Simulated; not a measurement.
# Cu4S2N10, a composed functional: a self-consistent calculation at fixed positions

Program: an electronic-structure code (development build), plane waves with its own PAW datasets. The cell is a known structure type with other elements put in, at an estimated volume. It was generated, and needn't be a real material.

## Input

Lengths are in Å, energies in eV and positions fractional. Keys for the starting density, mixing and convergence are left out.

```yaml
crystal:
  lattice:
    - [4.774233, 3.219678, 0.0]
    - [4.774233, -3.219678, 0.0]
    - [-0.609981, -3.219678, -6.577029]
  atoms:
    - { symbol: Cu, position: [0.5, 0.0, 0.0] }
    - { symbol: Cu, position: [0.0, 0.5, 0.0] }
    - { symbol: Cu, position: [0.8539, 0.0721, 0.7818] }
    - { symbol: Cu, position: [0.1461, 0.9279, 0.2182] }
    - { symbol: S, position: [0.2867, 0.6024, 0.6843] }
    - { symbol: S, position: [0.7133, 0.3976, 0.3157] }
    - { symbol: "N", position: [0.4806, 0.7038, 0.7768] }
    - { symbol: "N", position: [0.5194, 0.2962, 0.2232] }
    - { symbol: "N", position: [0.8354, 0.2947, 0.5407] }
    - { symbol: "N", position: [0.1646, 0.7053, 0.4593] }
    - { symbol: "N", position: [0.1297, 0.1514, 0.9783] }
    - { symbol: "N", position: [0.8703, 0.8486, 0.0217] }
    - { symbol: "N", position: [0.4324, 0.301, 0.7502] }
    - { symbol: "N", position: [0.9488, 0.3178, 0.2498] }
    - { symbol: "N", position: [0.5676, 0.699, 0.2498] }
    - { symbol: "N", position: [0.0512, 0.6822, 0.7502] }
kpoints:
  mp_grid: { grid: [4, 4, 3], shift: [0.5, 0.5, 0.0] }
magnetization:
  spin_polarized: false
scf:
  occupations: { method: fermi_dirac, width: 0.0109 }
  lower_state_search: "off"
hamiltonian:
  pseudopotentials: { kind: paw }
  xc: { exchange: r2scan, correlation: pbesol }
basis:
  ecutwfc: 500
```

## Result

- Free energy: -32197.3774 eV per cell, -2012.3361 eV per atom (its zero depends on the PAW datasets)
- Energy extrapolated to zero smearing: -32197.3753 eV per cell
- Valence electrons: 138
- k-points at the start of the run: 24
- Spin: not polarised

Electrons near each atom are the smooth valence density's integral over a sphere (radii in Å: Cu 1.40, S 1.32, N 1.02). The spheres may overlap, only waves up to 11 Å⁻¹ are summed, and the values aren't ionic charges.

| Atom | Electrons |
|---|---|
| Cu 1 | 18.83 |
| Cu 2 | 18.83 |
| Cu 3 | 18.83 |
| Cu 4 | 18.83 |
| S 5 | 9.30 |
| S 6 | 9.30 |
| N 7 | 5.02 |
| N 8 | 5.02 |
| N 9 | 5.11 |
| N 10 | 5.11 |
| N 11 | 4.76 |
| N 12 | 4.76 |
| N 13 | 5.06 |
| N 14 | 5.06 |
| N 15 | 5.06 |
| N 16 | 5.06 |

Long-wave Fourier components of the smooth valence density, as its integral over the cell times exp(-iG·r), in electrons:

| h k l | d, Å | Re | Im |
|---|---|---|---|
| 0 0 1 | 6.577 | 40.2 | 0.00 |
| 0 1 0 | 5.033 | 17.5 | 0.00 |
| 1 0 -1 | 5.033 | 17.5 | 0.00 |
| 0 1 1 | 4.854 | 20.6 | 0.00 |
| 1 0 0 | 4.854 | 20.6 | 0.00 |
| 1 1 0 | 4.754 | 8.34 | 0.00 |
| 1 1 -1 | 4.034 | -10.6 | 0.00 |
| 1 1 1 | 3.694 | -56.9 | 0.00 |
| 0 1 -1 | 3.476 | 7.50 | 0.00 |
| 1 0 -2 | 3.476 | 7.51 | 0.00 |
| 0 1 2 | 3.304 | -8.93 | 0.00 |
| 1 0 1 | 3.304 | -8.93 | 0.00 |
| 0 0 2 | 3.288 | -9.33 | 0.00 |
| 1 -1 -1 | 3.220 | 16.0 | 0.00 |

This state isn't known to be the ground state.
